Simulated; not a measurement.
# B2F, r2SCAN: a self-consistent calculation at fixed positions

Program: an electronic-structure code (development build), plane waves with its own PAW datasets. The cell is a known structure type with other elements put in, at an estimated volume, with no exact symmetry. It was generated, and needn't be a real material.

## Input

Lengths are in Å, energies in eV and positions fractional. Keys for the starting density, mixing and convergence are left out.

```yaml
crystal:
  lattice:
    - [1.44405513, 2.51742539, -0.01395273]
    - [-1.42912231, 2.50880471, -0.00376596]
    - [-0.01279491, -0.01284773, 3.59367394]
  atoms:
    - { symbol: B, position: [0.318731, 0.333596, 0.492337] }
    - { symbol: B, position: [0.64811, 0.697036, 0.472819] }
    - { symbol: F, position: [0.05769, 0.986356, 0.002857] }
kpoints:
  mp_grid: { grid: [7, 7, 5], shift: [0.5, 0.0, 0.5] }
magnetization:
  spin_polarized: false
scf:
  occupations: { method: gaussian, width: 0.0376 }
  lower_state_search: "off"
hamiltonian:
  pseudopotentials: { kind: paw }
  xc: r2scan
basis:
  ecutwfc: 500
```

## Result

- Free energy: -1118.7190 eV per cell, -372.9063 eV per atom (its zero depends on the PAW datasets)
- Energy extrapolated to zero smearing: -1118.7185 eV per cell
- Valence electrons: 13
- k-points at the start of the run: 123
- Spin: not polarised

Electrons near each atom are the smooth valence density's integral over a sphere (radii in Å: B 1.15, F 0.96). The spheres may overlap, only waves up to 11 Å⁻¹ are summed, and the values aren't ionic charges.

| Atom | Electrons |
|---|---|
| B 1 | 3.08 |
| B 2 | 3.08 |
| F 3 | 6.63 |

Long-wave Fourier components of the smooth valence density, as its integral over the cell times exp(-iG·r), in electrons:

| h k l | d, Å | Re | Im |
|---|---|---|---|
| 0 0 1 | 3.594 | 2.45 | -0.46 |
| 1 1 0 | 2.513 | 3.68 | -1.34 |
| 1 0 0 | 2.501 | 3.70 | -1.81 |
| 0 1 0 | 2.488 | 4.20 | 0.48 |
| 1 1 -1 | 2.066 | 4.69 | -1.13 |
| 1 0 -1 | 2.062 | 4.41 | -1.39 |
| 1 1 1 | 2.053 | 4.57 | -1.13 |
| 0 1 1 | 2.048 | 4.48 | 0.28 |
| 1 0 1 | 2.043 | 4.35 | -1.40 |
| 0 1 -1 | 2.043 | 4.41 | 0.35 |
| 0 0 2 | 1.797 | 4.69 | 0.10 |
| 1 1 -2 | 1.466 | 2.18 | -0.54 |
| 1 0 -2 | 1.466 | 2.18 | -0.78 |
| 0 1 2 | 1.458 | 2.35 | 0.10 |

This state isn't known to be the ground state.
